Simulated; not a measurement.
# TiAs2Te2, r2SCAN: a self-consistent calculation at fixed positions

Program: an electronic-structure code (development build), plane waves with its own PAW datasets. The cell is a crystal's, with a point defect. It was generated, and needn't be a real material.

## Input

Lengths are in Å, energies in eV and positions fractional. Keys for the starting density, mixing and convergence are left out.

```yaml
crystal:
  lattice:
    - [0.095839, 5.440477, 0.016778]
    - [3.47971, 0.065237, -0.068193]
    - [1.909865, 2.73241, -6.318657]
  atoms:
    - { symbol: Ti, position: [0.13302, 0.591715, 0.74223] }
    - { symbol: As, position: [0.190546, 0.994114, 0.991478] }
    - { symbol: As, position: [0.750822, 0.991627, 0.943857] }
    - { symbol: Te, position: [0.27449, 0.277161, 0.365539] }
    - { symbol: Te, position: [0.728847, 0.703378, 0.544981] }
kpoints:
  mp_grid: { grid: [4, 5, 3], shift: [0.0, 0.0, 0.0] }
magnetization:
  spin_polarized: false
scf:
  occupations: { method: tetrahedron }
  lower_state_search: "off"
hamiltonian:
  pseudopotentials: { kind: paw }
  xc: r2scan
basis:
  ecutwfc: 500
```

## Result

- Free energy: -26223.3407 eV per cell, -5244.6681 eV per atom (its zero depends on the PAW datasets)
- Valence electrons: 74
- k-points at the start of the run: 31
- Spin: not polarised

Electrons near each atom are the smooth valence density's integral over a sphere (radii in Å: Ti 1.40, As 1.40, Te 1.40). The spheres may overlap, only waves up to 11 Å⁻¹ are summed, and the values aren't ionic charges.

| Atom | Electrons |
|---|---|
| Ti 1 | 10.94 |
| As 2 | 14.06 |
| As 3 | 13.96 |
| Te 4 | 14.01 |
| Te 5 | 13.99 |

Long-wave Fourier components of the smooth valence density, as its integral over the cell times exp(-iG·r), in electrons:

| h k l | d, Å | Re | Im |
|---|---|---|---|
| 0 0 1 | 6.289 | 3.14 | 9.31 |
| 1 0 0 | 5.005 | 7.61 | -6.30 |
| 1 0 1 | 4.978 | -2.22 | 4.43 |
| 0 1 1 | 3.385 | 10.3 | -3.87 |
| 1 0 -1 | 3.332 | 13.7 | -8.94 |
| 0 1 0 | 3.317 | 10.0 | 4.87 |
| 1 0 2 | 3.308 | 6.67 | 12.8 |
| 0 0 2 | 3.145 | 17.7 | 11.6 |
| 1 1 1 | 2.979 | 10.8 | 4.70 |
| 1 -1 0 | 2.881 | 15.0 | 1.03 |
| 0 1 2 | 2.729 | 32.8 | 12.5 |
| 1 1 2 | 2.723 | -10.3 | -14.9 |
| 2 0 1 | 2.719 | 7.15 | -6.04 |
| 1 1 0 | 2.662 | -13.3 | 6.34 |

This state isn't known to be the ground state.
